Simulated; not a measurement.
# S2TlCo2, r2SCAN with spin-orbit coupling: a self-consistent calculation at fixed positions

Program: an electronic-structure code (development build), plane waves with its own PAW datasets. The cell matches entry 1524706 of the Crystallography Open Database, at 1.007 times its volume per atom.

## Input

Lengths are in Å, energies in eV and positions fractional. Keys for the starting density, mixing and convergence are left out.

```yaml
crystal:
  lattice:
    - [0.0, 3.749782, 0.0]
    - [3.749782, 0.0, 0.0]
    - [1.874891, 1.874891, -6.493206]
  atoms:
    - { symbol: S, position: [0.3474, 0.3474, 0.3052] }
    - { symbol: S, position: [0.6526, 0.6526, 0.6948] }
    - { symbol: Tl, position: [0.0, 0.0, 0.0] }
    - { symbol: Co, position: [0.75, 0.25, 0.5], spin: 3, spin_axis: [0.0, 1.0, 0.0] }
    - { symbol: Co, position: [0.25, 0.75, 0.5], spin: 3, spin_axis: [0.0, 1.0, 0.0] }
kpoints:
  mp_grid: { grid: [5, 5, 3], shift: [0.0, 0.0, 0.0] }
magnetization:
  noncollinear: true
  spin_orbit: true
scf:
  occupations: { method: fermi_dirac }
hamiltonian:
  pseudopotentials: { kind: paw_fr }
  xc: r2scan
basis:
  ecutwfc: 500
```

## Result

- Free energy: -23498.7244 eV per cell, -4699.7449 eV per atom (its zero depends on the PAW datasets)
- Energy extrapolated to zero smearing: -23498.6729 eV per cell
- Valence electrons: 59
- k-points at the start of the run: 38
- Spin: spinor wavefunctions
- Total spin moment of the cell: about (0.0, 4.2, 0.0) μB

Electrons near each atom are the smooth valence density's integral over a sphere (radii in Å: S 1.32, Tl 1.40, Co 1.39). The spheres may overlap, only waves up to 11 Å⁻¹ are summed, and the values aren't ionic charges. The spin moments are the program's own, under a smooth weight round each atom that overlaps its neighbours', so an atom can show some of a neighbour's spin and they needn't add up to the total.

| Atom | Electrons | Spin moment (x, y, z), μB |
|---|---|---|
| S 1 | 5.58 | 0.00, 0.19, 0.00 |
| S 2 | 5.58 | 0.00, 0.19, 0.00 |
| Tl 3 | 11.20 | 0.00, 0.01, 0.00 |
| Co 4 | 17.01 | 0.00, 1.83, 0.00 |
| Co 5 | 17.01 | 0.00, 1.83, 0.00 |

Long-wave Fourier components of the smooth valence density, as its integral over the cell times exp(-iG·r), in electrons:

| h k l | d, Å | Re | Im |
|---|---|---|---|
| 0 0 1 | 6.493 | -23.9 | 0.00 |
| 0 1 0 | 3.603 | 4.24 | 0.00 |
| 0 1 1 | 3.603 | 4.24 | 0.00 |
| 1 0 0 | 3.603 | 4.24 | 0.00 |
| 1 0 1 | 3.603 | 4.24 | 0.00 |
| 0 0 2 | 3.247 | 29.0 | 0.00 |
| 0 1 2 | 2.834 | 11.0 | 0.00 |
| 0 1 -1 | 2.834 | 11.0 | 0.00 |
| 1 0 2 | 2.834 | 11.0 | 0.00 |
| 1 0 -1 | 2.834 | 11.0 | 0.00 |
| 1 1 1 | 2.651 | -13.3 | 0.00 |
| 1 -1 0 | 2.651 | -13.3 | 0.00 |
| 1 1 0 | 2.455 | 26.6 | 0.00 |
| 1 1 2 | 2.455 | 26.6 | 0.00 |

This state isn't known to be the ground state.
